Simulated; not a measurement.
# Mg3Tl3La3, LDA: a self-consistent calculation at fixed positions

Program: an electronic-structure code (development build), plane waves with its own PAW datasets. The cell is a known structure type with other elements put in, then strained and with its atoms displaced. It was generated, and needn't be a real material.

## Input

Lengths are in Å, energies in eV and positions fractional. Keys for the starting density, mixing and convergence are left out.

```yaml
crystal:
  lattice:
    - [3.966674, 6.756347, -0.110692]
    - [-3.922456, 6.730818, -0.019947]
    - [-0.055536, -0.04616, 4.716885]
  atoms:
    - { symbol: Mg, position: [0.737711, 0.227217, 0.500266] }
    - { symbol: Mg, position: [0.255073, 0.994518, 0.512469] }
    - { symbol: Mg, position: [0.981816, 0.742914, 0.49618] }
    - { symbol: Tl, position: [0.99935, 0.011318, 0.020644] }
    - { symbol: Tl, position: [0.666457, 0.626148, 0.47563] }
    - { symbol: Tl, position: [0.359544, 0.371165, 0.431248] }
    - { symbol: La, position: [0.423065, 0.567346, 0.942583] }
    - { symbol: La, position: [0.589916, 0.000192, 0.986153] }
    - { symbol: La, position: [0.027559, 0.413319, 0.937063] }
kpoints:
  mp_grid: { grid: [3, 3, 4], shift: [0.0, 0.5, 0.0] }
magnetization:
  spin_polarized: false
scf:
  occupations: { method: fermi_dirac }
  lower_state_search: "off"
hamiltonian:
  pseudopotentials: { kind: paw }
  xc: lda
basis:
  ecutwfc: 420
```

## Result

- Free energy: -57375.7097 eV per cell, -6375.0789 eV per atom (its zero depends on the PAW datasets)
- Energy extrapolated to zero smearing: -57375.6334 eV per cell
- Valence electrons: 102
- k-points at the start of the run: 19
- Spin: not polarised

Electrons near each atom are the smooth valence density's integral over a sphere (radii in Å: Mg 1.40, Tl 1.40, La 1.40). The spheres may overlap, only waves up to 11 Å⁻¹ are summed, and the values aren't ionic charges.

| Atom | Electrons |
|---|---|
| Mg 1 | 9.04 |
| Mg 2 | 8.86 |
| Mg 3 | 8.92 |
| Tl 4 | 11.44 |
| Tl 5 | 11.49 |
| Tl 6 | 11.60 |
| La 7 | 8.28 |
| La 8 | 8.18 |
| La 9 | 8.19 |

Long-wave Fourier components of the smooth valence density, as its integral over the cell times exp(-iG·r), in electrons:

| h k l | d, Å | Re | Im |
|---|---|---|---|
| 1 0 0 | 6.827 | -0.08 | 1.26 |
| 0 1 0 | 6.790 | -1.26 | -1.49 |
| 1 1 0 | 6.742 | 7.62 | 3.50 |
| 0 0 1 | 4.715 | -14.3 | -0.69 |
| 1 -1 0 | 3.944 | 12.8 | -4.64 |
| 1 0 -1 | 3.935 | 6.86 | -4.25 |
| 2 1 0 | 3.916 | 4.32 | 2.96 |
| 1 1 -1 | 3.900 | -2.36 | 0.45 |
| 1 2 0 | 3.895 | 12.2 | -9.32 |
| 0 1 1 | 3.892 | 6.65 | -2.21 |
| 0 1 -1 | 3.855 | 9.15 | -1.63 |
| 1 1 1 | 3.829 | 4.58 | -1.06 |
| 1 0 1 | 3.827 | 6.68 | -0.97 |
| 2 0 0 | 3.413 | 4.19 | 0.03 |

This state isn't known to be the ground state.
